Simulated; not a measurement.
# O6KClAs4, a composed functional: a self-consistent calculation at fixed positions

Program: an electronic-structure code (development build), plane waves with its own PAW datasets. The cell is a known structure type with other elements put in, at an estimated volume, with no exact symmetry. It was generated, and needn't be a real material.

## Input

Lengths are in Å, energies in eV and positions fractional. Keys for the starting density, mixing and convergence are left out.

```yaml
crystal:
  lattice:
    - [5.46558411, -0.06857562, 0.00550002]
    - [-2.79217962, 4.72296788, -0.01601968]
    - [0.00929957, -0.02590659, 9.21101039]
  atoms:
    - { symbol: O, position: [0.525417, 0.057459, 0.323376] }
    - { symbol: O, position: [0.4564, 0.462956, 0.309461] }
    - { symbol: O, position: [0.001837, 0.498235, 0.313203] }
    - { symbol: O, position: [0.012647, 0.468764, 0.686848] }
    - { symbol: O, position: [0.501147, 0.503701, 0.692376] }
    - { symbol: O, position: [0.522512, 0.020622, 0.691855] }
    - { symbol: K, position: [0.987158, 0.005794, 0.515183] }
    - { symbol: Cl, position: [0.970419, 0.983788, 0.989853] }
    - { symbol: As, position: [0.322208, 0.676427, 0.219829] }
    - { symbol: As, position: [0.70038, 0.330196, 0.19271] }
    - { symbol: As, position: [0.367787, 0.656788, 0.788667] }
    - { symbol: As, position: [0.679312, 0.346724, 0.783765] }
kpoints:
  mp_grid: { grid: [4, 4, 2], shift: [0.0, 0.0, 0.5] }
magnetization:
  spin_polarized: false
scf:
  occupations: { method: cold, width: 0.0293 }
  lower_state_search: "off"
hamiltonian:
  pseudopotentials: { kind: paw }
  xc: { exchange: { b88: 0.62, rpw86: 0.38 }, correlation: lyp }
basis:
  ecutwfc: 420
```

## Result

- Free energy: -25563.8228 eV per cell, -2130.3186 eV per atom (its zero depends on the PAW datasets)
- Energy extrapolated to zero smearing: -25563.8228 eV per cell
- Valence electrons: 112
- k-points at the start of the run: 16
- Spin: not polarised

Electrons near each atom are the smooth valence density's integral over a sphere (radii in Å: O 0.95, K 1.40, Cl 1.28, As 1.40). The spheres may overlap, only waves up to 11 Å⁻¹ are summed, and the values aren't ionic charges.

| Atom | Electrons |
|---|---|
| O 1 | 5.70 |
| O 2 | 5.60 |
| O 3 | 5.84 |
| O 4 | 5.73 |
| O 5 | 5.94 |
| O 6 | 5.77 |
| K 7 | 7.77 |
| Cl 8 | 6.14 |
| As 9 | 14.74 |
| As 10 | 14.66 |
| As 11 | 15.11 |
| As 12 | 15.12 |

Long-wave Fourier components of the smooth valence density, as its integral over the cell times exp(-iG·r), in electrons:

| h k l | d, Å | Re | Im |
|---|---|---|---|
| 0 0 1 | 9.211 | -1.03 | 1.85 |
| 1 -1 0 | 4.774 | -23.3 | 4.20 |
| 0 1 0 | 4.688 | -23.8 | -4.16 |
| 1 0 0 | 4.670 | -21.0 | 3.87 |
| 0 0 2 | 4.605 | -52.4 | -1.53 |
| 1 -1 1 | 4.246 | -5.21 | 5.56 |
| 1 -1 -1 | 4.230 | -0.99 | -8.02 |
| 0 1 -1 | 4.187 | -2.97 | 2.46 |
| 0 1 1 | 4.168 | -4.43 | 0.36 |
| 1 0 -1 | 4.167 | 0.09 | 6.10 |
| 1 0 1 | 4.163 | -5.81 | -1.03 |
| 1 -1 2 | 3.322 | 32.1 | 0.36 |
| 1 -1 -2 | 3.307 | 34.5 | -5.12 |
| 0 1 -2 | 3.294 | 37.0 | 1.75 |

This state isn't known to be the ground state.
